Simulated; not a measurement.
# P2Ni2Y, HSE06: a self-consistent calculation at fixed positions

Program: an electronic-structure code (development build), plane waves with its own PAW datasets. The cell is strained, with displaced atoms. It was generated, and needn't be a real material.

## Input

Lengths are in Å, energies in eV and positions fractional. Keys for the starting density, mixing and convergence are left out.

```yaml
crystal:
  lattice:
    - [-0.087485, 3.859656, -0.015854]
    - [4.034361, -0.087485, -0.020782]
    - [1.998566, 1.905255, -4.676241]
  atoms:
    - { symbol: P, position: [0.354088, 0.385841, 0.252643] }
    - { symbol: P, position: [0.628183, 0.602876, 0.77107] }
    - { symbol: Ni, position: [0.732566, 0.260877, 0.497591], spin: 2.0 }
    - { symbol: Ni, position: [0.240639, 0.752423, 0.50932], spin: 2.0 }
    - { symbol: "Y", position: [0.037121, 0.016345, 0.988701] }
kpoints:
  mp_grid: { grid: [3, 3, 2], shift: [0, 0, 0] }
magnetization:
  spin_polarized: true
scf:
  occupations: { method: fermi_dirac }
hamiltonian:
  pseudopotentials: { kind: paw }
  xc: hse06
basis:
  ecutwfc: 420
```

## Result

The hybrid ran on the mesh above. Its free energy and density were then corrected to a 5×5×4 mesh, by adding the change that a PBE run showed between the two meshes.

- Free energy: -17044.0052 eV per cell, -3408.8010 eV per atom (its zero depends on the PAW datasets)
- Valence electrons: 57
- k-points at the start of the run: 10
- Spin: collinear, with every site's spin moment under 0.01 μB

Electrons near each atom are the smooth valence density's integral over a sphere (radii in Å: P 1.39, Ni 1.38, Y 1.40). The spheres may overlap, only waves up to 11 Å⁻¹ are summed, and the values aren't ionic charges.

| Atom | Electrons |
|---|---|
| P 1 | 5.01 |
| P 2 | 5.00 |
| Ni 3 | 18.12 |
| Ni 4 | 18.10 |
| Y 5 | 8.91 |

Long-wave Fourier components of the smooth valence density, as its integral over the cell times exp(-iG·r), in electrons:

| h k l | d, Å | Re | Im |
|---|---|---|---|
| 0 0 1 | 4.658 | -23.8 | 1.22 |
| 0 1 1 | 3.714 | 2.73 | -0.06 |
| 0 1 0 | 3.685 | 1.68 | -0.78 |
| 1 0 1 | 3.574 | 4.18 | -0.86 |
| 1 0 0 | 3.553 | 2.20 | -1.71 |
| 1 -1 0 | 2.851 | -18.6 | -3.97 |
| 1 1 1 | 2.727 | -18.9 | -1.71 |
| 0 1 2 | 2.473 | 6.63 | -0.11 |
| 0 1 -1 | 2.447 | 6.60 | -0.59 |
| 1 -1 -1 | 2.433 | 27.8 | 2.79 |
| 1 -1 1 | 2.430 | 28.5 | 2.29 |
| 1 0 2 | 2.429 | 2.53 | -0.56 |
| 1 0 -1 | 2.409 | 4.70 | -1.01 |
| 1 1 2 | 2.367 | 27.7 | -0.74 |

This state isn't known to be the ground state.
